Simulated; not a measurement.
# InNHo3, PBE +U: a self-consistent calculation at fixed positions

Program: an electronic-structure code (development build), plane waves with its own PAW datasets. The cell matches entry 1533899 of the Crystallography Open Database, at 1.048 times its volume per atom.

## Input

Lengths are in Å, energies in eV and positions fractional. Keys for the starting density, mixing and convergence are left out.

```yaml
crystal:
  lattice:
    - [4.836932, 0.0, 0.0]
    - [0.0, 4.836932, 0.0]
    - [0.0, 0.0, 4.836932]
  atoms:
    - { symbol: In, position: [0.0, 0.0, 0.0] }
    - { symbol: "N", position: [0.5, 0.5, 0.5] }
    - { symbol: Ho, position: [0.5, 0.5, 0.0], spin: -4.0 }
    - { symbol: Ho, position: [0.0, 0.5, 0.5], spin: 4.0 }
    - { symbol: Ho, position: [0.5, 0.0, 0.5], spin: 4.0 }
kpoints:
  mp_grid: { grid: [4, 4, 4], shift: [0.5, 0.5, 0.5] }
magnetization:
  spin_polarized: true
scf:
  occupations: { method: fermi_dirac }
hamiltonian:
  pseudopotentials: { kind: paw }
  xc: pbe
  hubbard:
    projectors: all-electron-ortho-atomic
    sites: [{ species: Ho, l: f, u_eff: 6.02 }]
    double_counting: amf
basis:
  ecutwfc: 420
```

## Result

- Free energy: -39961.5849 eV per cell, -7992.3170 eV per atom (its zero depends on the PAW datasets)
- Energy extrapolated to zero smearing: -39961.5397 eV per cell
- Valence electrons: 81
- k-points at the start of the run: 32 (the crystal's symmetry wasn't imposed)
- Spin: collinear, with every site's spin moment under 0.01 μB

Electrons near each atom are the smooth valence density's integral over a sphere (radii in Å: In 1.40, N 1.02, Ho 1.40). The spheres may overlap, only waves up to 11 Å⁻¹ are summed, and the values aren't ionic charges.

| Atom | Electrons |
|---|---|
| In 1 | 11.52 |
| N 2 | 4.84 |
| Ho 3 | 18.82 |
| Ho 4 | 18.82 |
| Ho 5 | 18.82 |

Long-wave Fourier components of the smooth valence density, as its integral over the cell times exp(-iG·r), in electrons:

| h k l | d, Å | Re | Im |
|---|---|---|---|
| 0 0 1 | 4.837 | -11.1 | 0.00 |
| 0 1 0 | 4.837 | -11.1 | 0.00 |
| 1 0 0 | 4.837 | -11.1 | 0.00 |
| 0 1 1 | 3.420 | -2.27 | 0.00 |
| 0 1 -1 | 3.420 | -2.27 | 0.00 |
| 1 0 1 | 3.420 | -2.27 | 0.00 |
| 1 0 -1 | 3.420 | -2.27 | 0.00 |
| 1 1 0 | 3.420 | -2.27 | 0.00 |
| 1 -1 0 | 3.420 | -2.27 | 0.00 |
| 1 1 1 | 2.793 | 41.8 | 0.00 |
| 1 1 -1 | 2.793 | 41.8 | 0.00 |
| 1 -1 1 | 2.793 | 41.8 | 0.00 |
| 1 -1 -1 | 2.793 | 41.8 | 0.00 |
| 0 0 2 | 2.418 | 42.6 | 0.00 |

This state isn't known to be the ground state. An open f shell has many self-consistent states, and a run often ends in a higher one.
